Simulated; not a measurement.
# Ni2TiGa, r2SCAN: a self-consistent calculation at fixed positions

Program: an electronic-structure code (development build), plane waves with its own PAW datasets. The cell is strained, with displaced atoms. It was generated, and needn't be a real material.

## Input

Lengths are in Å, energies in eV and positions fractional. Keys for the starting density, mixing and convergence are left out.

```yaml
crystal:
  lattice:
    - [-0.055029, 2.872667, 2.99283]
    - [2.900184, -0.036981, 2.974782]
    - [2.918758, 2.873194, -0.055556]
  atoms:
    - { symbol: Ni, position: [0.29476, 0.265322, 0.178074] }
    - { symbol: Ni, position: [0.75416, 0.814603, 0.824982] }
    - { symbol: Ti, position: [0.454607, 0.568958, 0.444439] }
    - { symbol: Ga, position: [0.031554, 0.002323, 0.046445] }
kpoints:
  mp_grid: { grid: [5, 5, 5], shift: [0.5, 0.5, 0.5] }
magnetization:
  spin_polarized: false
scf:
  occupations: { method: gaussian, width: 0.2212 }
  lower_state_search: "off"
hamiltonian:
  pseudopotentials: { kind: paw }
  xc: r2scan
basis:
  ecutwfc: 500
```

## Result

- Free energy: -17985.9995 eV per cell, -4496.4999 eV per atom (its zero depends on the PAW datasets)
- Energy extrapolated to zero smearing: -17985.9691 eV per cell
- Valence electrons: 61
- k-points at the start of the run: 63
- Spin: not polarised

Electrons near each atom are the smooth valence density's integral over a sphere (radii in Å: Ni 1.38, Ti 1.40, Ga 1.40). The spheres may overlap, only waves up to 11 Å⁻¹ are summed, and the values aren't ionic charges.

| Atom | Electrons |
|---|---|
| Ni 1 | 18.13 |
| Ni 2 | 18.12 |
| Ti 3 | 11.26 |
| Ga 4 | 12.64 |

Long-wave Fourier components of the smooth valence density, as the integral over the cell of the density times exp(-iG·r), in electrons:

| h k l | d, Å | Re | Im |
|---|---|---|---|
| 1 0 0 | 3.428 | -1.79 | -3.66 |
| 0 0 1 | 3.428 | 14.8 | -5.72 |
| 0 1 0 | 3.402 | 6.81 | 2.13 |
| 1 1 1 | 3.345 | -11.7 | -0.84 |
| 1 1 0 | 3.011 | -8.99 | 7.78 |
| 0 1 1 | 2.936 | -5.55 | 2.37 |
| 1 0 1 | 2.891 | -11.5 | 4.15 |
| 1 0 -1 | 2.129 | 30.5 | -2.26 |
| 0 1 -1 | 2.099 | 30.6 | -6.49 |
| 1 2 1 | 2.076 | 24.7 | -15.3 |
| 1 -1 0 | 2.073 | 31.3 | 3.99 |
| 2 1 1 | 2.072 | 26.8 | -13.1 |
| 1 1 2 | 2.047 | 20.3 | -7.55 |
| 1 1 -1 | 1.821 | -4.72 | 5.61 |

This state isn't known to be the ground state. Spin polarisation was switched off, and a magnetic state may lie much lower.
